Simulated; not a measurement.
# Pd5ZnSe, a composed functional: a self-consistent calculation at fixed positions

Program: an electronic-structure code (development build), plane waves with its own PAW datasets. The cell is strained, with displaced atoms. It was generated, and needn't be a real material.

## Input

Lengths are in Å, energies in eV and positions fractional. Keys for the starting density, mixing and convergence are left out.

```yaml
crystal:
  lattice:
    - [4.087934, 0.031218, -0.022365]
    - [0.031218, 4.019869, -0.016381]
    - [-0.039282, -0.028771, 7.072383]
  atoms:
    - { symbol: Pd, position: [0.512813, 0.988916, 0.72262] }
    - { symbol: Pd, position: [0.012047, 0.49293, 0.729537] }
    - { symbol: Pd, position: [0.523697, 0.00539, 0.276594] }
    - { symbol: Pd, position: [0.999335, 0.509061, 0.285147] }
    - { symbol: Pd, position: [0.989345, 0.988004, 0.997402] }
    - { symbol: Zn, position: [0.509007, 0.480915, 0.004347] }
    - { symbol: Se, position: [0.009745, 0.010948, 0.498916] }
kpoints:
  mp_grid: { grid: [3, 3, 2], shift: [0, 0, 0] }
magnetization:
  spin_polarized: false
scf:
  occupations: { method: fermi_dirac }
hamiltonian:
  pseudopotentials: { kind: paw }
  xc:
    exchange: hjs_pbesol
    correlation: pbesol
    exx: { coeff: 0.213, omega: 0.271 }
basis:
  ecutwfc: 420
```

## Result

The hybrid ran on the mesh above. Its free energy and density were then corrected to a 5×5×3 mesh, by adding the change that a PBEsol run showed between the two meshes.

- Free energy: -43349.2088 eV per cell, -6192.7441 eV per atom (its zero depends on the PAW datasets)
- Valence electrons: 118
- k-points at the start of the run: 10
- Spin: not polarised

Electrons near each atom are the smooth valence density's integral over a sphere (radii in Å: Pd 1.40, Zn 1.40, Se 1.40). The spheres may overlap, only waves up to 11 Å⁻¹ are summed, and the values aren't ionic charges.

| Atom | Electrons |
|---|---|
| Pd 1 | 17.31 |
| Pd 2 | 17.32 |
| Pd 3 | 17.33 |
| Pd 4 | 17.34 |
| Pd 5 | 17.27 |
| Zn 6 | 11.12 |
| Se 7 | 15.21 |

Long-wave Fourier components of the smooth valence density, as its integral over the cell times exp(-iG·r), in electrons:

| h k l | d, Å | Re | Im |
|---|---|---|---|
| 0 0 1 | 7.072 | 1.65 | 0.12 |
| 1 0 0 | 4.087 | 17.1 | 2.96 |
| 0 1 0 | 4.019 | 16.9 | -0.30 |
| 1 0 -1 | 3.556 | -9.94 | 1.27 |
| 0 0 2 | 3.536 | -15.1 | 2.24 |
| 1 0 1 | 3.522 | -6.08 | 2.20 |
| 0 1 -1 | 3.506 | -7.58 | 0.41 |
| 0 1 1 | 3.482 | -7.71 | 0.66 |
| 1 1 0 | 2.888 | -15.1 | 3.90 |
| 1 -1 0 | 2.844 | -14.7 | 2.16 |
| 1 0 -2 | 2.689 | 13.2 | -3.90 |
| 1 1 -1 | 2.686 | 13.6 | 3.26 |
| 0 1 -2 | 2.666 | 12.5 | -0.26 |
| 1 1 1 | 2.661 | 17.5 | 2.32 |

This state isn't known to be the ground state.
